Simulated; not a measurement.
# Cs3GaF6, a composed functional: a self-consistent calculation at fixed positions

Program: an electronic-structure code (development build), plane waves with its own PAW datasets. The cell matches entry 7713196 of the Crystallography Open Database, at 0.987 times its volume per atom.

## Input

Lengths are in Å, energies in eV and positions fractional. Keys for the starting density, mixing and convergence are left out.

```yaml
crystal:
  lattice:
    - [0.0, 4.703227, 4.703227]
    - [4.703227, 0.0, 4.703227]
    - [4.703227, 4.703227, 0.0]
  atoms:
    - { symbol: Cs, position: [0.75, 0.75, 0.75] }
    - { symbol: Cs, position: [0.25, 0.25, 0.25] }
    - { symbol: Cs, position: [0.0, 0.0, 0.0] }
    - { symbol: Ga, position: [0.5, 0.5, 0.5] }
    - { symbol: F, position: [0.2965, 0.7035, 0.7035] }
    - { symbol: F, position: [0.7035, 0.2965, 0.7035] }
    - { symbol: F, position: [0.7035, 0.2965, 0.2965] }
    - { symbol: F, position: [0.2965, 0.7035, 0.2965] }
    - { symbol: F, position: [0.7035, 0.7035, 0.2965] }
    - { symbol: F, position: [0.2965, 0.2965, 0.7035] }
kpoints:
  mp_grid: { grid: [4, 4, 4], shift: [0.0, 0.0, 0.0] }
magnetization:
  spin_polarized: false
scf:
  occupations: { method: fermi_dirac, width: 0.0156 }
  lower_state_search: "off"
hamiltonian:
  pseudopotentials: { kind: paw }
  xc: { exchange: rpw86, correlation: lyp }
basis:
  ecutwfc: 420
```

## Result

- Free energy: -25886.1369 eV per cell, -2588.6137 eV per atom (its zero depends on the PAW datasets)
- Energy extrapolated to zero smearing: -25886.1369 eV per cell
- Valence electrons: 82
- k-points at the start of the run: 8
- Spin: not polarised

Electrons near each atom are the smooth valence density's integral over a sphere (radii in Å: Cs 1.40, Ga 1.40, F 0.96). The spheres may overlap, only waves up to 11 Å⁻¹ are summed, and the values aren't ionic charges.

| Atom | Electrons |
|---|---|
| Cs 1 | 6.63 |
| Cs 2 | 6.63 |
| Cs 3 | 6.72 |
| Ga 4 | 13.08 |
| F 5 | 6.71 |
| F 6 | 6.71 |
| F 7 | 6.71 |
| F 8 | 6.71 |
| F 9 | 6.71 |
| F 10 | 6.71 |

Long-wave Fourier components of the smooth valence density, as its integral over the cell times exp(-iG·r), in electrons:

| h k l | d, Å | Re | Im |
|---|---|---|---|
| 0 0 1 | 5.431 | -16.4 | 0.00 |
| 0 1 0 | 5.431 | -16.4 | 0.00 |
| 1 0 0 | 5.431 | -16.4 | 0.00 |
| 1 1 1 | 5.431 | -16.4 | 0.00 |
| 0 1 1 | 4.703 | 20.3 | 0.00 |
| 1 0 1 | 4.703 | 20.3 | 0.00 |
| 1 1 0 | 4.703 | 20.3 | 0.00 |
| 0 1 -1 | 3.326 | 12.4 | 0.00 |
| 1 0 -1 | 3.326 | 12.4 | 0.00 |
| 1 1 2 | 3.326 | 12.4 | 0.00 |
| 1 2 1 | 3.326 | 12.4 | 0.00 |
| 1 -1 0 | 3.326 | 12.4 | 0.00 |
| 2 1 1 | 3.326 | 12.4 | 0.00 |
| 0 1 2 | 2.836 | -3.92 | 0.00 |

This state isn't known to be the ground state.
